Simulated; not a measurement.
# Cu2W2O8, PBE: a self-consistent calculation at fixed positions

Program: an electronic-structure code (development build), plane waves with its own PAW datasets. The cell is strained, with displaced atoms. It was generated, and needn't be a real material.

## Input

Lengths are in Å, energies in eV and positions fractional. Keys for the starting density, mixing and convergence are left out.

```yaml
crystal:
  lattice:
    - [4.745585, 0.022442, 0.034002]
    - [0.575131, 5.864581, 0.008945]
    - [-0.093631, -0.101238, 4.904821]
  atoms:
    - { symbol: Cu, position: [0.500531, 0.660948, 0.250254], spin: 1.0 }
    - { symbol: Cu, position: [0.503879, 0.337796, 0.75958], spin: 1.0 }
    - { symbol: W, position: [0.018207, 0.181703, 0.244427], spin: 1.0 }
    - { symbol: W, position: [0.986585, 0.827569, 0.741133], spin: 1.0 }
    - { symbol: O, position: [0.245513, 0.357927, 0.41823], spin: 0.0 }
    - { symbol: O, position: [0.749399, 0.645418, 0.575509], spin: 0.0 }
    - { symbol: O, position: [0.220931, 0.898592, 0.43536], spin: 0.0 }
    - { symbol: O, position: [0.786758, 0.116198, 0.572425], spin: 0.0 }
    - { symbol: O, position: [0.733431, 0.391483, 0.096436], spin: 0.0 }
    - { symbol: O, position: [0.256507, 0.615667, 0.903093], spin: 0.0 }
    - { symbol: O, position: [0.775761, 0.903728, 0.055008], spin: 0.0 }
    - { symbol: O, position: [0.227082, 0.096939, 0.940464], spin: 0.0 }
kpoints:
  mp_grid: { grid: [4, 3, 4], shift: [0.5, 0.5, 0.5] }
magnetization:
  spin_polarized: true
scf:
  occupations: { method: fermi_dirac }
hamiltonian:
  pseudopotentials: { kind: paw }
  xc: pbe
basis:
  ecutwfc: 420
```

## Result

- Free energy: -38558.4778 eV per cell, -3213.2065 eV per atom (its zero depends on the PAW datasets)
- Energy extrapolated to zero smearing: -38558.4384 eV per cell
- Valence electrons: 114
- k-points at the start of the run: 24
- Spin: collinear
- Total spin moment of the cell: about 0.0 μB

Electrons near each atom are the smooth valence density's integral over a sphere (radii in Å: Cu 1.40, W 1.40, O 0.95). The spheres may overlap, only waves up to 11 Å⁻¹ are summed, and the values aren't ionic charges. The spin moments are the program's own, from other spheres that don't overlap.

| Atom | Electrons | Spin moment, μB |
|---|---|---|
| Cu 1 | 18.66 | 0.57 |
| Cu 2 | 18.63 | -0.57 |
| W 3 | 13.45 | 0.00 |
| W 4 | 13.40 | 0.00 |
| O 5 | 5.75 | -0.04 |
| O 6 | 5.73 | 0.05 |
| O 7 | 5.76 | 0.04 |
| O 8 | 5.75 | -0.05 |
| O 9 | 5.73 | -0.01 |
| O 10 | 5.72 | 0.01 |
| O 11 | 5.72 | 0.00 |
| O 12 | 5.75 | 0.00 |

Long-wave Fourier components of the smooth valence density, as its integral over the cell times exp(-iG·r), in electrons:

| h k l | d, Å | Re | Im |
|---|---|---|---|
| 0 1 0 | 5.861 | -5.91 | -0.51 |
| 0 0 1 | 4.905 | 0.45 | 0.18 |
| 1 0 0 | 4.721 | -9.90 | 0.10 |
| 1 1 0 | 3.875 | 25.6 | -0.92 |
| 0 1 -1 | 3.799 | -8.90 | -2.19 |
| 0 1 1 | 3.726 | 7.48 | -0.30 |
| 1 -1 0 | 3.506 | 28.6 | -0.41 |
| 1 0 -1 | 3.418 | -0.50 | -0.25 |
| 1 0 1 | 3.385 | -3.74 | 0.29 |
| 1 1 -1 | 3.072 | 40.5 | -0.32 |
| 1 1 1 | 3.010 | -36.4 | 2.04 |
| 0 2 0 | 2.930 | -16.9 | 0.19 |
| 1 -1 1 | 2.858 | 32.5 | -1.09 |
| 1 -1 -1 | 2.846 | -33.5 | 0.23 |

This state isn't known to be the ground state.
